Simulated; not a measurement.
# PbCl4, B3LYP5: a self-consistent calculation at fixed positions

Program: an electronic-structure code (development build), plane waves with its own PAW datasets. The system is an isolated atom, molecule or cluster in a periodic box.

## Input

Lengths are in Å, energies in eV and positions fractional. Keys for the starting density, mixing and convergence are left out.

```yaml
crystal:
  lattice:
    - [11.436565, 0.0, 0.0]
    - [0.0, 9.782386, 0.0]
    - [0.0, 0.0, 11.626461]
  atoms:
    - { symbol: Pb, position: [0.50256429, 0.495115937, 0.498557511] }
    - { symbol: Cl, position: [0.324309658, 0.613503713, 0.429481683] }
    - { symbol: Cl, position: [0.4794635, 0.620850311, 0.680987302] }
    - { symbol: Cl, position: [0.675690342, 0.396156428, 0.577686305] }
    - { symbol: Cl, position: [0.52383249, 0.379149689, 0.319012698] }
kpoints:
  mp_grid: { grid: [1, 1, 1], shift: [0, 0, 0] }
magnetization:
  spin_polarized: false
scf:
  occupations: { method: gaussian, width: 0.1586 }
hamiltonian:
  pseudopotentials: { kind: paw }
  xc: b3lyp5
basis:
  ecutwfc: 420
```

## Result

- Free energy: -16246.8789 eV per cell, -3249.3758 eV per atom (its zero depends on the PAW datasets)
- Valence electrons: 42
- k-points at the start of the run: 1
- Spin: not polarised

Electrons near each atom are the smooth valence density's integral over a sphere (radii in Å: Pb 1.40, Cl 1.28). The spheres may overlap, only waves up to 11 Å⁻¹ are summed, and the values aren't ionic charges.

| Atom | Electrons |
|---|---|
| Pb 1 | 11.97 |
| Cl 2 | 6.12 |
| Cl 3 | 6.13 |
| Cl 4 | 6.17 |
| Cl 5 | 6.16 |

Long-wave Fourier components of the smooth valence density, as its integral over the cell times exp(-iG·r), in electrons:

| h k l | d, Å | Re | Im |
|---|---|---|---|
| 0 0 1 | 11.627 | -30.6 | 0.17 |
| 1 0 0 | 11.437 | -32.3 | 0.32 |
| 0 1 0 | 9.782 | -32.6 | -0.03 |
| 1 0 1 | 8.153 | 19.2 | -0.17 |
| 1 0 -1 | 8.153 | 26.3 | -0.08 |
| 0 1 1 | 7.485 | 20.2 | -0.21 |
| 0 1 -1 | 7.485 | 29.0 | 0.21 |
| 1 1 0 | 7.434 | 33.9 | -0.29 |
| 1 -1 0 | 7.434 | 17.0 | -0.66 |
| 1 1 1 | 6.263 | -16.8 | 0.13 |
| 1 1 -1 | 6.263 | -34.1 | 0.13 |
| 1 -1 1 | 6.263 | -15.4 | 0.60 |
| 1 -1 -1 | 6.263 | -8.90 | 0.36 |
| 0 0 2 | 5.813 | 10.5 | -0.11 |

This state isn't known to be the ground state.
